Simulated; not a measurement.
# Mg2In2, PBE: a self-consistent calculation at fixed positions

Program: an electronic-structure code (development build), plane waves with its own PAW datasets. The cell is strained, with displaced atoms. It was generated, and needn't be a real material.

## Input

Lengths are in Å, energies in eV and positions fractional. Keys for the starting density, mixing and convergence are left out.

```yaml
crystal:
  lattice:
    - [4.543032, 0.004816, -0.003956]
    - [0.004816, 4.566089, -0.002763]
    - [-0.003794, -0.00265, 4.385303]
  atoms:
    - { symbol: Mg, position: [0.015505, 0.501023, 0.504998] }
    - { symbol: Mg, position: [0.48999, 0.996233, 0.498382] }
    - { symbol: In, position: [0.992628, 0.990464, 0.998533] }
    - { symbol: In, position: [0.501789, 0.501123, 0.996918] }
kpoints:
  mp_grid: { grid: [4, 4, 4], shift: [0.5, 0.0, 0.0] }
magnetization:
  spin_polarized: false
scf:
  occupations: { method: fermi_dirac }
  lower_state_search: "off"
hamiltonian:
  pseudopotentials: { kind: paw }
  xc: pbe
basis:
  ecutwfc: 420
```

## Result

- Free energy: -15043.7019 eV per cell, -3760.9255 eV per atom (its zero depends on the PAW datasets)
- Energy extrapolated to zero smearing: -15043.6796 eV per cell
- Valence electrons: 46
- k-points at the start of the run: 32
- Spin: not polarised

Electrons near each atom are the smooth valence density's integral over a sphere (radii in Å: Mg 1.40, In 1.40). The spheres may overlap, only waves up to 11 Å⁻¹ are summed, and the values aren't ionic charges.

| Atom | Electrons |
|---|---|
| Mg 1 | 8.88 |
| Mg 2 | 8.87 |
| In 3 | 11.49 |
| In 4 | 11.49 |

Long-wave Fourier components of the smooth valence density, as the integral over the cell of the density times exp(-iG·r), in electrons:

| h k l | d, Å | Re | Im |
|---|---|---|---|
| 0 1 0 | 4.566 | -0.02 | 0.92 |
| 1 0 0 | 4.543 | -0.03 | -0.76 |
| 0 0 1 | 4.385 | 3.25 | 0.46 |
| 1 1 0 | 3.224 | 1.54 | 0.83 |
| 1 -1 0 | 3.217 | 1.54 | 0.23 |
| 0 1 -1 | 3.165 | -0.01 | 0.69 |
| 0 1 1 | 3.161 | -0.02 | -0.08 |
| 1 0 -1 | 3.158 | 0.00 | 1.40 |
| 1 0 1 | 3.152 | 0.03 | 1.84 |
| 1 1 -1 | 2.600 | 26.2 | 0.41 |
| 1 1 1 | 2.595 | 26.1 | 0.50 |
| 1 -1 -1 | 2.594 | 26.2 | -0.50 |
| 1 -1 1 | 2.594 | 26.2 | -0.41 |
| 0 2 0 | 2.283 | 23.6 | 0.81 |

This state isn't known to be the ground state.
